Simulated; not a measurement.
# Pd2Co2O4, a composed functional: a self-consistent calculation at fixed positions

Program: an electronic-structure code (development build), plane waves with its own PAW datasets. The cell is a slab in vacuum. It was generated, and needn't be a real material.

## Input

Lengths are in Å, energies in eV and positions fractional. Keys for the starting density, mixing and convergence are left out.

```yaml
crystal:
  lattice:
    - [6.087296, 0.0, 0.0]
    - [-0.605572, -2.778351, 0.0]
    - [0.0, 0.0, 20.96576302]
  atoms:
    - { symbol: Pd, position: [0.982858, 0.133584, 0.41738675], spin: 1.0 }
    - { symbol: Pd, position: [0.924551, 0.641242, 0.53526506], spin: -1.0 }
    - { symbol: Co, position: [0.472081, 0.849718, 0.47775155], spin: 3.0 }
    - { symbol: Co, position: [0.371531, 0.315029, 0.59457712], spin: -3.0 }
    - { symbol: O, position: [0.305087, 0.244571, 0.43938156] }
    - { symbol: O, position: [0.272912, 0.723694, 0.54501571] }
    - { symbol: O, position: [0.659651, 0.979899, 0.40542288] }
    - { symbol: O, position: [0.608927, 0.441477, 0.5236184] }
kpoints:
  mp_grid: { grid: [3, 6, 1], shift: [0.0, 0.5, 0.0] }
magnetization:
  spin_polarized: true
scf:
  occupations: { method: fermi_dirac }
hamiltonian:
  pseudopotentials: { kind: paw }
  xc:
    exchange: { pbe: { weight: 1.0, kappa: 1.093, mu: 0.1449 } }
    correlation: lyp
efield:
  axis: 3
  dipole_correction: true
basis:
  ecutwfc: 420
```

## Result

- Free energy: -26267.9182 eV per cell, -3283.4898 eV per atom (its zero depends on the PAW datasets)
- Energy extrapolated to zero smearing: -26267.8070 eV per cell
- Valence electrons: 94
- k-points at the start of the run: 9
- Spin: collinear
- Total spin moment of the cell: about -0.7 μB

Electrons near each atom are the smooth valence density's integral over a sphere (radii in Å: Pd 1.40, Co 1.39, O 0.95). The spheres may overlap, only waves up to 11 Å⁻¹ are summed, and the values aren't ionic charges. The spin moments are the program's own, from other spheres that don't overlap.

| Atom | Electrons | Spin moment, μB |
|---|---|---|
| Pd 1 | 17.36 | 0.20 |
| Pd 2 | 17.39 | 0.02 |
| Co 3 | 18.06 | 0.37 |
| Co 4 | 16.93 | -1.47 |
| O 5 | 5.62 | 0.18 |
| O 6 | 5.76 | -0.10 |
| O 7 | 5.48 | 0.35 |
| O 8 | 5.74 | -0.05 |

Long-wave Fourier components of the smooth valence density, as its integral over the cell times exp(-iG·r), in electrons:

| h k l | d, Å | Re | Im |
|---|---|---|---|
| 0 0 1 | 20.966 | -85.6 | -0.89 |
| 0 0 2 | 10.483 | 63.3 | 1.41 |
| 0 0 3 | 6.989 | -34.3 | -1.24 |
| 1 0 0 | 5.948 | -6.05 | -7.39 |
| 1 0 1 | 5.722 | 12.5 | -0.79 |
| 1 0 -1 | 5.722 | -1.02 | 13.0 |
| 0 0 4 | 5.241 | 7.32 | 0.23 |
| 1 0 2 | 5.173 | -15.5 | 7.66 |
| 1 0 -2 | 5.173 | 5.24 | -13.0 |
| 1 0 3 | 4.529 | 13.7 | -10.1 |
| 1 0 -3 | 4.529 | -4.30 | 6.67 |
| 0 0 5 | 4.193 | 11.1 | 1.48 |
| 1 0 4 | 3.932 | -8.11 | 6.92 |
| 1 0 -4 | 3.932 | -1.98 | 4.48 |

This state isn't known to be the ground state.
